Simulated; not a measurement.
# Pd10Pb6, a composed functional: a self-consistent calculation at fixed positions

Program: an electronic-structure code (development build), plane waves with its own PAW datasets. The cell is a known structure type with other elements put in, then strained and with its atoms displaced. It was generated, and needn't be a real material.

## Input

Lengths are in Å, energies in eV and positions fractional. Keys for the starting density, mixing and convergence are left out.

```yaml
crystal:
  lattice:
    - [11.222096, -0.076249, -0.004092]
    - [-0.038747, 5.803844, -0.059658]
    - [-0.001574, -0.045159, 4.421342]
  atoms:
    - { symbol: Pd, position: [0.223553, 0.053583, 0.914574] }
    - { symbol: Pd, position: [0.76099, 0.89516, 0.936734] }
    - { symbol: Pd, position: [0.714065, 0.515164, 0.959624] }
    - { symbol: Pd, position: [0.246435, 0.545979, 0.006081] }
    - { symbol: Pb, position: [0.166671, 0.323551, 0.566094] }
    - { symbol: Pb, position: [0.87573, 0.617442, 0.490139] }
    - { symbol: Pb, position: [0.641491, 0.221477, 0.536012] }
    - { symbol: Pb, position: [0.3663, 0.836142, 0.434213] }
    - { symbol: Pd, position: [0.985129, 0.47893, 0.996479] }
    - { symbol: Pd, position: [0.476713, 0.965278, 0.010616] }
    - { symbol: Pd, position: [0.403365, 0.335284, 0.457763] }
    - { symbol: Pd, position: [0.574471, 0.659707, 0.50783] }
    - { symbol: Pd, position: [0.845305, 0.230381, 0.48825] }
    - { symbol: Pd, position: [0.095013, 0.804854, 0.521456] }
    - { symbol: Pb, position: [0.001768, 0.028312, 0.062876] }
    - { symbol: Pb, position: [0.519926, 0.463326, 0.931115] }
kpoints:
  mp_grid: { grid: [2, 3, 4], shift: [0.5, 0.0, 0.5] }
magnetization:
  spin_polarized: false
scf:
  occupations: { method: fermi_dirac }
  lower_state_search: "off"
hamiltonian:
  pseudopotentials: { kind: paw }
  xc: { exchange: pbe, correlation: pbe }
basis:
  ecutwfc: 420
```

## Result

- Free energy: -141158.5598 eV per cell, -8822.4100 eV per atom (its zero depends on the PAW datasets)
- Energy extrapolated to zero smearing: -141158.4348 eV per cell
- Valence electrons: 264
- k-points at the start of the run: 12
- Spin: not polarised

Electrons near each atom are the smooth valence density's integral over a sphere (radii in Å: Pd 1.40, Pb 1.40). The spheres may overlap, only waves up to 11 Å⁻¹ are summed, and the values aren't ionic charges.

| Atom | Electrons |
|---|---|
| Pd 1 | 17.58 |
| Pd 2 | 17.40 |
| Pd 3 | 18.00 |
| Pd 4 | 17.33 |
| Pb 5 | 12.40 |
| Pb 6 | 12.44 |
| Pb 7 | 12.48 |
| Pb 8 | 12.29 |
| Pd 9 | 17.37 |
| Pd 10 | 17.41 |
| Pd 11 | 17.49 |
| Pd 12 | 17.74 |
| Pd 13 | 17.76 |
| Pd 14 | 17.36 |
| Pb 15 | 12.22 |
| Pb 16 | 12.86 |

Long-wave Fourier components of the smooth valence density, as the integral over the cell of the density times exp(-iG·r), in electrons:

| h k l | d, Å | Re | Im |
|---|---|---|---|
| 1 0 0 | 11.221 | -5.98 | 1.13 |
| 0 1 0 | 5.803 | -18.6 | 2.09 |
| 2 0 0 | 5.611 | -1.76 | -2.36 |
| 1 -1 0 | 5.183 | 5.12 | -10.5 |
| 1 1 0 | 5.126 | 2.23 | -13.8 |
| 0 0 1 | 4.421 | 6.23 | 15.4 |
| 1 0 -1 | 4.114 | 9.67 | -2.14 |
| 1 0 1 | 4.112 | 1.04 | -1.32 |
| 2 -1 0 | 4.061 | -14.1 | -2.37 |
| 2 1 0 | 4.007 | 9.43 | 9.88 |
| 3 0 0 | 3.740 | -15.3 | -1.98 |
| 0 1 -1 | 3.552 | 5.16 | 11.1 |
| 0 1 1 | 3.482 | 8.42 | 8.55 |
| 2 0 -1 | 3.474 | -30.5 | 8.83 |

This state isn't known to be the ground state.
